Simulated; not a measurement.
# La2O6Al2, PBE: a self-consistent calculation at fixed positions

Program: an electronic-structure code (development build), plane waves with its own PAW datasets. The cell is strained, with displaced atoms. It was generated, and needn't be a real material.

## Input

Lengths are in Å, energies in eV and positions fractional. Keys for the starting density, mixing and convergence are left out.

```yaml
crystal:
  lattice:
    - [3.784939, 0.00043, -3.78351]
    - [0.000303, 3.783423, -0.000127]
    - [3.7848, 0.000176, 3.783371]
  atoms:
    - { symbol: La, position: [0.002573, 0.546436, 0.532825] }
    - { symbol: La, position: [0.469818, 0.492361, 0.986244] }
    - { symbol: O, position: [0.212725, 0.003966, 0.279968] }
    - { symbol: O, position: [0.720411, 0.987849, 0.714748] }
    - { symbol: O, position: [0.973992, 0.508361, 0.986587] }
    - { symbol: O, position: [0.48965, 0.488986, 0.524635] }
    - { symbol: O, position: [0.24467, 0.019446, 0.735482] }
    - { symbol: O, position: [0.785232, 0.003234, 0.272427] }
    - { symbol: Al, position: [0.953172, 0.983334, 0.979391] }
    - { symbol: Al, position: [0.501787, 0.039173, 0.532996] }
kpoints:
  mp_grid: { grid: [4, 5, 4], shift: [0.0, 0.5, 0.0] }
magnetization:
  spin_polarized: false
scf:
  occupations: { method: fermi_dirac }
  lower_state_search: "off"
hamiltonian:
  pseudopotentials: { kind: paw }
  xc: pbe
basis:
  ecutwfc: 420
```

## Result

- Free energy: -16993.7791 eV per cell, -1699.3779 eV per atom (its zero depends on the PAW datasets)
- Energy extrapolated to zero smearing: -16993.7791 eV per cell
- Valence electrons: 64
- k-points at the start of the run: 42
- Spin: not polarised

Electrons near each atom are the smooth valence density's integral over a sphere (radii in Å: La 1.40, O 0.95, Al 1.40). The spheres may overlap, only waves up to 11 Å⁻¹ are summed, and the values aren't ionic charges.

| Atom | Electrons |
|---|---|
| La 1 | 8.32 |
| La 2 | 8.19 |
| O 3 | 5.70 |
| O 4 | 5.98 |
| O 5 | 5.82 |
| O 6 | 5.85 |
| O 7 | 5.86 |
| O 8 | 5.77 |
| Al 9 | 3.87 |
| Al 10 | 5.58 |

Long-wave Fourier components of the smooth valence density, as the integral over the cell of the density times exp(-iG·r), in electrons:

| h k l | d, Å | Re | Im |
|---|---|---|---|
| 1 0 0 | 5.352 | 1.70 | -0.59 |
| 0 0 1 | 5.351 | -3.50 | 4.03 |
| 1 0 1 | 3.785 | 1.09 | -2.77 |
| 1 0 -1 | 3.783 | 0.52 | 2.88 |
| 0 1 0 | 3.783 | 1.13 | 0.66 |
| 1 1 0 | 3.090 | 0.41 | 2.64 |
| 0 1 1 | 3.089 | -3.33 | -2.83 |
| 0 1 -1 | 3.089 | -3.00 | 1.63 |
| 1 -1 0 | 3.089 | 2.49 | -1.55 |
| 1 1 1 | 2.676 | -1.80 | -4.95 |
| 2 0 0 | 2.676 | -0.76 | 1.24 |
| 0 0 2 | 2.676 | -1.11 | -1.32 |
| 1 -1 1 | 2.676 | -1.35 | -1.59 |
| 1 1 -1 | 2.675 | -1.46 | 1.89 |

This state isn't known to be the ground state.
